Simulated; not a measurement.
# Pd5Sr, r2SCAN: a self-consistent calculation at fixed positions

Program: an electronic-structure code (development build), plane waves with its own PAW datasets. The cell matches entry 1523822 of the Crystallography Open Database, at 0.980 times its volume per atom.

## Input

Lengths are in Å, energies in eV and positions fractional. Keys for the starting density, mixing and convergence are left out.

```yaml
crystal:
  lattice:
    - [2.686975, 4.653974, 0.0]
    - [-2.686975, 4.653974, 0.0]
    - [0.0, 0.0, 4.385763]
  atoms:
    - { symbol: Pd, position: [0.3333, 0.3334, 0.0] }
    - { symbol: Pd, position: [0.6666, 0.6667, 0.0] }
    - { symbol: Pd, position: [0.5, 0.5, 0.5] }
    - { symbol: Pd, position: [0.5, 0.0, 0.5] }
    - { symbol: Pd, position: [0.0, 0.5, 0.5] }
    - { symbol: Sr, position: [0.0, 0.0, 0.0] }
kpoints:
  mp_grid: { grid: [4, 4, 4], shift: [0.0, 0.0, 0.5] }
magnetization:
  spin_polarized: false
scf:
  occupations: { method: fermi_dirac }
  lower_state_search: "off"
hamiltonian:
  pseudopotentials: { kind: paw }
  xc: r2scan
basis:
  ecutwfc: 500
```

## Result

- Free energy: -38486.1543 eV per cell, -6414.3591 eV per atom (its zero depends on the PAW datasets)
- Energy extrapolated to zero smearing: -38486.0603 eV per cell
- Valence electrons: 100
- k-points at the start of the run: 14
- Spin: not polarised

Electrons near each atom are the smooth valence density's integral over a sphere (radii in Å: Pd 1.40, Sr 1.40). The spheres may overlap, only waves up to 11 Å⁻¹ are summed, and the values aren't ionic charges.

| Atom | Electrons |
|---|---|
| Pd 1 | 17.39 |
| Pd 2 | 17.39 |
| Pd 3 | 17.41 |
| Pd 4 | 17.41 |
| Pd 5 | 17.41 |
| Sr 6 | 8.07 |

Long-wave Fourier components of the smooth valence density, as its integral over the cell times exp(-iG·r), in electrons:

| h k l | d, Å | Re | Im |
|---|---|---|---|
| 0 1 0 | 4.654 | -22.9 | 0.00 |
| 1 0 0 | 4.654 | -22.9 | 0.00 |
| 1 1 0 | 4.654 | -22.9 | 0.00 |
| 0 0 1 | 4.386 | -7.90 | 0.00 |
| 0 1 1 | 3.192 | 4.92 | 0.00 |
| 0 1 -1 | 3.192 | 4.92 | 0.00 |
| 1 0 1 | 3.192 | 4.92 | 0.00 |
| 1 0 -1 | 3.192 | 4.92 | 0.00 |
| 1 1 1 | 3.192 | 4.93 | 0.00 |
| 1 1 -1 | 3.192 | 4.93 | 0.00 |
| 1 -1 0 | 2.687 | 14.4 | 0.01 |
| 1 2 0 | 2.687 | 14.4 | -0.01 |
| 2 1 0 | 2.687 | 14.4 | 0.01 |
| 0 2 0 | 2.327 | 21.3 | 0.01 |

This state isn't known to be the ground state.
